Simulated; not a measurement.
# CaTe, PBE: a self-consistent calculation at fixed positions

Program: an electronic-structure code (development build), plane waves with its own PAW datasets. The cell is a known structure type with other elements put in, then strained and with its atoms displaced. It was generated, and needn't be a real material.

## Input

Lengths are in Å, energies in eV and positions fractional. Keys for the starting density, mixing and convergence are left out.

```yaml
crystal:
  lattice:
    - [0.028331, 3.193002, 3.272589]
    - [3.334808, 0.003113, 3.297807]
    - [3.250803, 3.134216, 0.087117]
  atoms:
    - { symbol: Ca, position: [0.979908, 0.043516, 0.967911] }
    - { symbol: Te, position: [0.241843, 0.210918, 0.286143] }
kpoints:
  mp_grid: { grid: [5, 5, 5], shift: [0.5, 0.0, 0.0] }
magnetization:
  spin_polarized: false
scf:
  occupations: { method: fermi_dirac }
  lower_state_search: "off"
hamiltonian:
  pseudopotentials: { kind: paw }
  xc: pbe
basis:
  ecutwfc: 420
```

## Result

- Free energy: -8798.3385 eV per cell, -4399.1693 eV per atom (its zero depends on the PAW datasets)
- Energy extrapolated to zero smearing: -8798.3385 eV per cell
- Valence electrons: 26
- k-points at the start of the run: 63
- Spin: not polarised

Electrons near each atom are the smooth valence density's integral over a sphere (radii in Å: Ca 1.40, Te 1.40). The spheres may overlap, only waves up to 11 Å⁻¹ are summed, and the values aren't ionic charges.

| Atom | Electrons |
|---|---|
| Ca 1 | 8.74 |
| Te 2 | 14.45 |

Long-wave Fourier components of the smooth valence density, as the integral over the cell of the density times exp(-iG·r), in electrons:

| h k l | d, Å | Re | Im |
|---|---|---|---|
| 1 1 1 | 3.769 | 5.81 | 11.7 |
| 0 1 0 | 3.764 | 9.14 | -12.8 |
| 1 0 0 | 3.729 | 7.09 | -10.4 |
| 0 0 1 | 3.638 | 3.80 | -9.47 |
| 0 1 1 | 3.277 | -4.14 | -0.61 |
| 1 1 0 | 3.240 | -3.70 | -3.83 |
| 1 0 1 | 3.161 | -4.13 | 3.63 |
| 1 2 1 | 2.345 | 11.3 | 1.29 |
| 1 -1 0 | 2.296 | 11.0 | 0.33 |
| 2 1 1 | 2.285 | 11.3 | 1.62 |
| 1 0 -1 | 2.265 | 10.9 | 1.62 |
| 1 1 2 | 2.255 | 10.9 | -0.05 |
| 0 1 -1 | 2.240 | 9.89 | 1.22 |
| 0 2 1 | 1.993 | 1.82 | 4.46 |

This state isn't known to be the ground state.
